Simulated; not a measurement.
# Co6MgP4, a composed functional: a self-consistent calculation at fixed positions

Program: an electronic-structure code (development build), plane waves with its own PAW datasets. The cell is strained, with displaced atoms. It was generated, and needn't be a real material.

## Input

Lengths are in Å, energies in eV and positions fractional. Keys for the starting density, mixing and convergence are left out.

```yaml
crystal:
  lattice:
    - [3.677282, 5.671479, 0.19371]
    - [-3.253675, 5.426909, 0.03915]
    - [0.079045, 0.068757, 3.435388]
  atoms:
    - { symbol: Co, position: [0.505608, 0.94993, 0.009746] }
    - { symbol: Co, position: [0.917533, 0.516573, 0.94135] }
    - { symbol: Co, position: [0.53787, 0.538234, 0.988925] }
    - { symbol: Co, position: [0.219776, 0.585977, 0.522035] }
    - { symbol: Co, position: [0.612082, 0.203414, 0.492866] }
    - { symbol: Co, position: [0.190343, 0.181922, 0.478551] }
    - { symbol: Mg, position: [0.983965, 0.023308, 0.995272] }
    - { symbol: P, position: [0.80004, 0.36294, 0.540347] }
    - { symbol: P, position: [0.339975, 0.832164, 0.466298] }
    - { symbol: P, position: [0.847249, 0.814287, 0.490808] }
    - { symbol: P, position: [0.362849, 0.302995, 0.016304] }
kpoints:
  mp_grid: { grid: [3, 3, 5], shift: [0.0, 0.5, 0.5] }
magnetization:
  spin_polarized: false
scf:
  occupations: { method: cold, width: 0.0649 }
  lower_state_search: "off"
hamiltonian:
  pseudopotentials: { kind: paw }
  xc: { exchange: rpbe, correlation: pbe }
basis:
  ecutwfc: 420
```

## Result

- Free energy: -35752.1046 eV per cell, -3250.1913 eV per atom (its zero depends on the PAW datasets)
- Energy extrapolated to zero smearing: -35752.1044 eV per cell
- Valence electrons: 132
- k-points at the start of the run: 23
- Spin: not polarised

Electrons near each atom are the smooth valence density's integral over a sphere (radii in Å: Co 1.39, Mg 1.40, P 1.39). The spheres may overlap, only waves up to 11 Å⁻¹ are summed, and the values aren't ionic charges.

| Atom | Electrons |
|---|---|
| Co 1 | 17.27 |
| Co 2 | 17.08 |
| Co 3 | 17.25 |
| Co 4 | 17.28 |
| Co 5 | 17.60 |
| Co 6 | 17.42 |
| Mg 7 | 9.23 |
| P 8 | 5.69 |
| P 9 | 5.60 |
| P 10 | 4.80 |
| P 11 | 5.55 |

Long-wave Fourier components of the smooth valence density, as its integral over the cell times exp(-iG·r), in electrons:

| h k l | d, Å | Re | Im |
|---|---|---|---|
| 1 0 0 | 6.062 | -12.8 | -6.26 |
| 0 1 0 | 5.682 | -9.73 | -11.8 |
| 1 1 0 | 5.535 | -5.88 | -0.58 |
| 1 -1 0 | 3.456 | -9.76 | -1.51 |
| 0 0 1 | 3.431 | 2.30 | 4.36 |
| 2 1 0 | 3.357 | -8.86 | -0.77 |
| 1 2 0 | 3.162 | -10.5 | -1.20 |
| 1 0 1 | 3.064 | -9.75 | 27.6 |
| 2 0 0 | 3.031 | 15.1 | -14.1 |
| 1 1 1 | 2.968 | -6.99 | -26.2 |
| 0 1 -1 | 2.957 | -1.28 | 29.3 |
| 0 1 1 | 2.917 | -6.79 | 11.8 |
| 1 0 -1 | 2.913 | -3.81 | 18.0 |
| 1 1 -1 | 2.867 | -6.72 | -24.6 |

This state isn't known to be the ground state.
